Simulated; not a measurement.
# O6Sr2CuTe, r2SCAN +U: a self-consistent calculation at fixed positions

Program: an electronic-structure code (development build), plane waves with its own PAW datasets. The cell is strained, with displaced atoms. It was generated, and needn't be a real material.

## Input

Lengths are in Å, energies in eV and positions fractional. Keys for the starting density, mixing and convergence are left out.

```yaml
crystal:
  lattice:
    - [0.025821, 5.250456, -0.058591]
    - [5.321607, 0.025821, -0.046804]
    - [2.710197, 2.683809, -4.166]
  atoms:
    - { symbol: O, position: [0.215375, 0.310943, 0.992467] }
    - { symbol: O, position: [0.298951, 0.821587, 0.991531] }
    - { symbol: O, position: [0.815705, 0.688037, 0.006966] }
    - { symbol: O, position: [0.690121, 0.213126, 0.00437] }
    - { symbol: O, position: [0.28836, 0.288967, 0.439819] }
    - { symbol: O, position: [0.733466, 0.728091, 0.573847] }
    - { symbol: Sr, position: [0.747584, 0.243134, 0.508579] }
    - { symbol: Sr, position: [0.24198, 0.752474, 0.501129] }
    - { symbol: Cu, position: [0.005457, 0.004734, 0.035841] }
    - { symbol: Te, position: [0.458346, 0.499867, 0.995485] }
kpoints:
  mp_grid: { grid: [4, 4, 5], shift: [0.0, 0.5, 0.5] }
magnetization:
  spin_polarized: true
  magnetic_field: -8.15
scf:
  occupations: { method: fermi_dirac, width: 0.0108 }
hamiltonian:
  pseudopotentials: { kind: paw }
  xc: r2scan
  hubbard:
    projectors: all-electron-ortho-atomic
    sites: [{ species: Cu, l: d, u: 6.49, j: 0.77 }]
basis:
  ecutwfc: 500
```

## Result

- Free energy: -24148.1658 eV per cell, -2414.8166 eV per atom (its zero depends on the PAW datasets)
- Energy extrapolated to zero smearing: -24148.1658 eV per cell
- Valence electrons: 91
- k-points at the start of the run: 40
- Spin: collinear
- Total spin moment of the cell: about -1.0 μB

Electrons near each atom are the smooth valence density's integral over a sphere (radii in Å: O 0.95, Sr 1.40, Cu 1.40, Te 1.40). The spheres may overlap, only waves up to 11 Å⁻¹ are summed, and the values aren't ionic charges. The spin moments are the program's own, from other spheres that don't overlap.

| Atom | Electrons | Spin moment, μB |
|---|---|---|
| O 1 | 6.14 | -0.03 |
| O 2 | 5.91 | -0.05 |
| O 3 | 5.71 | -0.10 |
| O 4 | 5.83 | -0.05 |
| O 5 | 5.83 | -0.01 |
| O 6 | 5.94 | -0.01 |
| Sr 7 | 8.14 | 0.00 |
| Sr 8 | 8.15 | 0.00 |
| Cu 9 | 19.37 | -0.71 |
| Te 10 | 16.47 | 0.00 |

Eigenvalues of the Hubbard occupation matrices (spin up; spin down):

- Cu 9 3d: 0.31 0.98 0.99 1.00 1.00; 0.99 0.99 1.00 1.00 1.00

Long-wave Fourier components of the smooth valence density, as the integral over the cell of the density times exp(-iG·r), in electrons:

| h k l | d, Å | Re | Im |
|---|---|---|---|
| 0 1 1 | 4.503 | 1.14 | -4.46 |
| 1 0 1 | 4.470 | 1.97 | -7.57 |
| 0 1 0 | 4.432 | 2.52 | -0.74 |
| 1 0 0 | 4.381 | 3.18 | -3.73 |
| 0 0 1 | 4.112 | 25.9 | -2.33 |
| 1 1 1 | 3.755 | 21.6 | -2.78 |
| 1 -1 0 | 3.719 | 22.1 | 0.02 |
| 1 1 2 | 2.812 | 19.8 | -2.24 |
| 1 -1 1 | 2.763 | 20.0 | -2.36 |
| 1 -1 -1 | 2.754 | 20.4 | 3.35 |
| 1 1 0 | 2.735 | 20.3 | 2.99 |
| 0 2 1 | 2.660 | 24.8 | -3.49 |
| 2 0 1 | 2.625 | 23.0 | -0.14 |
| 0 1 2 | 2.454 | 8.24 | -7.35 |

This state isn't known to be the ground state.
